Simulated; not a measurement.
# N2Sc2S2, ωPBEh: a self-consistent calculation at fixed positions

Program: an electronic-structure code (development build), plane waves with its own PAW datasets. The cell is a known structure type with other elements put in, then strained and with its atoms displaced. It was generated, and needn't be a real material.

## Input

Lengths are in Å, energies in eV and positions fractional. Keys for the starting density, mixing and convergence are left out.

```yaml
crystal:
  lattice:
    - [3.763565, 0.036009, 0.047336]
    - [0.036009, 3.840242, -0.004875]
    - [0.080578, -0.008299, 6.178886]
  atoms:
    - { symbol: "N", position: [0.004378, 0.492291, 0.22447] }
    - { symbol: "N", position: [0.491219, 0.009371, 0.819673] }
    - { symbol: Sc, position: [0.010122, 0.995554, 0.02542] }
    - { symbol: Sc, position: [0.527653, 0.47944, 0.01393] }
    - { symbol: S, position: [0.974903, 0.5046, 0.642266] }
    - { symbol: S, position: [0.519409, 0.995803, 0.33273] }
kpoints:
  mp_grid: { grid: [3, 3, 2], shift: [0, 0, 0] }
magnetization:
  spin_polarized: false
scf:
  occupations: { method: fermi_dirac }
hamiltonian:
  pseudopotentials: { kind: paw }
  xc: wpbeh
basis:
  ecutwfc: 420
```

## Result

The hybrid ran on the mesh above. Its free energy and density were then corrected to a 5×5×3 mesh, by adding the change that a PBE run showed between the two meshes.

- Free energy: -6845.2000 eV per cell, -1140.8667 eV per atom (its zero depends on the PAW datasets)
- Valence electrons: 44
- k-points at the start of the run: 10
- Spin: not polarised

Electrons near each atom are the smooth valence density's integral over a sphere (radii in Å: N 1.02, Sc 1.40, S 1.32). The spheres may overlap, only waves up to 11 Å⁻¹ are summed, and the values aren't ionic charges.

| Atom | Electrons |
|---|---|
| N 1 | 4.63 |
| N 2 | 4.64 |
| Sc 3 | 9.96 |
| Sc 4 | 9.95 |
| S 5 | 4.89 |
| S 6 | 5.09 |

Long-wave Fourier components of the smooth valence density, as its integral over the cell times exp(-iG·r), in electrons:

| h k l | d, Å | Re | Im |
|---|---|---|---|
| 0 0 1 | 6.177 | 15.6 | -3.09 |
| 0 1 0 | 3.840 | 0.16 | -1.00 |
| 1 0 0 | 3.762 | -0.01 | 1.43 |
| 0 1 -1 | 3.265 | 1.36 | -2.42 |
| 0 1 1 | 3.257 | 1.30 | 0.62 |
| 1 0 1 | 3.250 | -1.21 | -2.40 |
| 1 0 -1 | 3.177 | -1.35 | 2.86 |
| 0 0 2 | 3.089 | 4.99 | -1.97 |
| 1 1 0 | 2.713 | 1.19 | -0.57 |
| 1 -1 0 | 2.662 | 0.93 | -2.40 |
| 1 1 1 | 2.499 | 10.8 | -1.25 |
| 1 1 -1 | 2.469 | 10.2 | 0.49 |
| 1 -1 1 | 2.463 | 11.0 | -2.93 |
| 1 -1 -1 | 2.427 | 9.22 | -1.23 |

This state isn't known to be the ground state.
